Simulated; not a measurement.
# Sb4Nd2Ni4, a composed functional: a self-consistent calculation at fixed positions

Program: an electronic-structure code (development build), plane waves with its own PAW datasets. The cell is disordered. It was generated, and needn't be a real material.

## Input

Lengths are in Å, energies in eV and positions fractional. Keys for the starting density, mixing and convergence are left out.

```yaml
crystal:
  lattice:
    - [4.890615, -0.588948, 0.09413]
    - [0.021632, 6.014676, -0.285277]
    - [-0.395058, 0.19922, 6.533458]
  atoms:
    - { symbol: Sb, position: [0.211435, 0.991734, 0.401824] }
    - { symbol: Sb, position: [0.559561, 0.706411, 0.347318] }
    - { symbol: Sb, position: [0.865656, 0.921503, 0.084308] }
    - { symbol: Sb, position: [0.492206, 0.923242, 0.78628] }
    - { symbol: Nd, position: [0.954839, 0.676665, 0.696462] }
    - { symbol: Nd, position: [0.356208, 0.305755, 0.071908] }
    - { symbol: Ni, position: [0.426495, 0.36207, 0.548767] }
    - { symbol: Ni, position: [0.020308, 0.595045, 0.269332] }
    - { symbol: Ni, position: [0.835931, 0.247455, 0.856996] }
    - { symbol: Ni, position: [0.729047, 0.118651, 0.398299] }
kpoints:
  mp_grid: { grid: [4, 3, 3], shift: [0.5, 0.0, 0.0] }
magnetization:
  spin_polarized: false
scf:
  occupations: { method: fermi_dirac }
  lower_state_search: "off"
hamiltonian:
  pseudopotentials: { kind: paw }
  xc: { exchange: pbe, correlation: pbe }
basis:
  ecutwfc: 420
```

## Result

- Free energy: -63952.7809 eV per cell, -6395.2781 eV per atom (its zero depends on the PAW datasets)
- Energy extrapolated to zero smearing: -63952.2003 eV per cell
- Valence electrons: 160
- k-points at the start of the run: 18
- Spin: not polarised

Electrons near each atom are the smooth valence density's integral over a sphere (radii in Å: Sb 1.40, Nd 1.40, Ni 1.38). The spheres may overlap, only waves up to 11 Å⁻¹ are summed, and the values aren't ionic charges.

| Atom | Electrons |
|---|---|
| Sb 1 | 13.65 |
| Sb 2 | 13.60 |
| Sb 3 | 13.64 |
| Sb 4 | 13.45 |
| Nd 5 | 11.76 |
| Nd 6 | 11.65 |
| Ni 7 | 17.59 |
| Ni 8 | 17.76 |
| Ni 9 | 17.68 |
| Ni 10 | 17.80 |

Long-wave Fourier components of the smooth valence density, as its integral over the cell times exp(-iG·r), in electrons:

| h k l | d, Å | Re | Im |
|---|---|---|---|
| 0 0 1 | 6.540 | -18.5 | -14.8 |
| 0 1 0 | 5.979 | 11.1 | -6.80 |
| 1 0 0 | 4.888 | -1.01 | 16.5 |
| 0 1 -1 | 4.463 | -9.06 | -4.11 |
| 0 1 1 | 4.364 | 17.3 | -1.31 |
| 1 -1 0 | 4.023 | -8.48 | -0.40 |
| 1 0 -1 | 4.006 | 22.2 | 17.7 |
| 1 0 1 | 3.830 | 12.7 | -0.15 |
| 1 1 0 | 3.583 | -0.36 | 26.2 |
| 1 -1 -1 | 3.463 | -1.29 | 21.1 |
| 1 -1 1 | 3.392 | -2.72 | 1.32 |
| 0 0 2 | 3.270 | -6.43 | 26.2 |
| 1 1 -1 | 3.208 | -16.0 | -8.20 |
| 1 1 1 | 3.081 | 7.48 | -1.31 |

This state isn't known to be the ground state.
